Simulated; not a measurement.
# ZnGe2, a composed functional: a self-consistent calculation at fixed positions

Program: an electronic-structure code (development build), plane waves with its own PAW datasets. The cell is a known structure type with other elements put in, then strained and with its atoms displaced. It was generated, and needn't be a real material.

## Input

Lengths are in Å, energies in eV and positions fractional. Keys for the starting density, mixing and convergence are left out.

```yaml
crystal:
  lattice:
    - [3.363145, -0.007185, -0.011309]
    - [-1.687794, 2.981815, -0.02218]
    - [-1.702716, 0.942136, 5.699512]
  atoms:
    - { symbol: Zn, position: [0.993623, 0.944684, 0.026126] }
    - { symbol: Ge, position: [0.245474, 0.763372, 0.764818] }
    - { symbol: Ge, position: [0.723843, 0.245087, 0.262587] }
kpoints:
  mp_grid: { grid: [4, 4, 2], shift: [0, 0, 0] }
magnetization:
  spin_polarized: false
scf:
  occupations: { method: fermi_dirac }
hamiltonian:
  pseudopotentials: { kind: paw }
  xc: { preset: r2scan0, exx: 0.313 }
basis:
  ecutwfc: 500
```

## Result

The hybrid ran on the mesh above. Its free energy and density were then corrected to a 6×6×3 mesh, by adding the change that an r2SCAN run showed between the two meshes.

- Free energy: -11924.5281 eV per cell, -3974.8427 eV per atom (its zero depends on the PAW datasets)
- Valence electrons: 40
- k-points at the start of the run: 20
- Spin: not polarised

Electrons near each atom are the smooth valence density's integral over a sphere (radii in Å: Zn 1.40, Ge 1.40). The spheres may overlap, only waves up to 11 Å⁻¹ are summed, and the values aren't ionic charges.

| Atom | Electrons |
|---|---|
| Zn 1 | 11.86 |
| Ge 2 | 12.71 |
| Ge 3 | 12.79 |

Long-wave Fourier components of the smooth valence density, as its integral over the cell times exp(-iG·r), in electrons:

| h k l | d, Å | Re | Im |
|---|---|---|---|
| 0 0 1 | 5.702 | 10.7 | -1.77 |
| 0 1 0 | 2.943 | 8.98 | 2.84 |
| 1 -1 -1 | 2.890 | 8.29 | -1.21 |
| 1 0 0 | 2.874 | 6.99 | 0.21 |
| 0 0 2 | 2.851 | -10.6 | 0.53 |
| 0 1 1 | 2.796 | -10.3 | 3.56 |
| 1 0 -1 | 2.779 | -10.1 | -1.69 |
| 1 -1 0 | 2.778 | -10.5 | -4.73 |
| 0 1 -1 | 2.466 | 23.5 | 4.68 |
| 1 -1 -2 | 2.416 | 23.4 | 5.01 |
| 1 0 1 | 2.396 | 23.8 | -0.74 |
| 1 0 -2 | 2.239 | 7.30 | 2.72 |
| 1 -1 1 | 2.231 | 5.88 | -3.21 |
| 0 1 2 | 2.225 | 5.80 | 0.39 |

This state isn't known to be the ground state.
